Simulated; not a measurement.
# Tl3Yb3In3, LDA: a self-consistent calculation at fixed positions

Program: an electronic-structure code (development build), plane waves with its own PAW datasets. The cell is a known structure type with other elements put in, then strained and with its atoms displaced. It was generated, and needn't be a real material.

## Input

Lengths are in Å, energies in eV and positions fractional. Keys for the starting density, mixing and convergence are left out.

```yaml
crystal:
  lattice:
    - [7.510996, 0.144783, 0.090234]
    - [-3.630112, 6.746639, -0.182822]
    - [0.052954, -0.093314, 4.575634]
  atoms:
    - { symbol: Tl, position: [0.998331, 0.015358, 0.896618] }
    - { symbol: Yb, position: [0.558055, 0.960981, 0.974275] }
    - { symbol: Yb, position: [0.394999, 0.398907, 0.064963] }
    - { symbol: Yb, position: [0.963774, 0.593393, 0.962522] }
    - { symbol: Tl, position: [0.334119, 0.684257, 0.487387] }
    - { symbol: Tl, position: [0.671486, 0.357526, 0.529974] }
    - { symbol: In, position: [0.260013, 0.009234, 0.519868] }
    - { symbol: In, position: [0.778272, 0.773263, 0.505729] }
    - { symbol: In, position: [0.993269, 0.218149, 0.503542] }
kpoints:
  mp_grid: { grid: [3, 3, 4], shift: [0.5, 0.0, 0.5] }
magnetization:
  spin_polarized: false
scf:
  occupations: { method: methfessel_paxton, width: 0.0494 }
  lower_state_search: "off"
hamiltonian:
  pseudopotentials: { kind: paw }
  xc: lda
basis:
  ecutwfc: 420
```

## Result

- Free energy: -90494.0868 eV per cell, -10054.8985 eV per atom (its zero depends on the PAW datasets)
- Energy extrapolated to zero smearing: -90494.0869 eV per cell
- Valence electrons: 150
- k-points at the start of the run: 18
- Spin: not polarised

Electrons near each atom are the smooth valence density's integral over a sphere (radii in Å: Tl 1.40, Yb 1.40, In 1.40). The spheres may overlap, only waves up to 11 Å⁻¹ are summed, and the values aren't ionic charges.

| Atom | Electrons |
|---|---|
| Tl 1 | 11.76 |
| Yb 2 | 22.05 |
| Yb 3 | 22.04 |
| Yb 4 | 22.05 |
| Tl 5 | 11.49 |
| Tl 6 | 11.48 |
| In 7 | 11.64 |
| In 8 | 11.66 |
| In 9 | 11.65 |

Long-wave Fourier components of the smooth valence density, as its integral over the cell times exp(-iG·r), in electrons:

| h k l | d, Å | Re | Im |
|---|---|---|---|
| 0 1 0 | 6.811 | 0.39 | 4.35 |
| 1 0 0 | 6.683 | -3.46 | -0.02 |
| 1 -1 0 | 6.470 | 2.19 | -3.39 |
| 0 0 1 | 4.572 | 15.7 | 8.64 |
| 1 1 0 | 3.953 | -12.5 | 8.31 |
| 0 1 -1 | 3.870 | -2.27 | -8.12 |
| 1 -2 0 | 3.821 | -5.98 | 34.0 |
| 1 -1 1 | 3.808 | -1.54 | -7.87 |
| 1 0 1 | 3.776 | -15.7 | 12.0 |
| 1 0 -1 | 3.770 | -0.04 | -12.3 |
| 2 -1 0 | 3.753 | 6.24 | -21.8 |
| 0 1 1 | 3.725 | -12.6 | 13.6 |
| 1 -1 -1 | 3.664 | -9.58 | 7.13 |
| 0 2 0 | 3.405 | 20.7 | 7.46 |

This state isn't known to be the ground state.
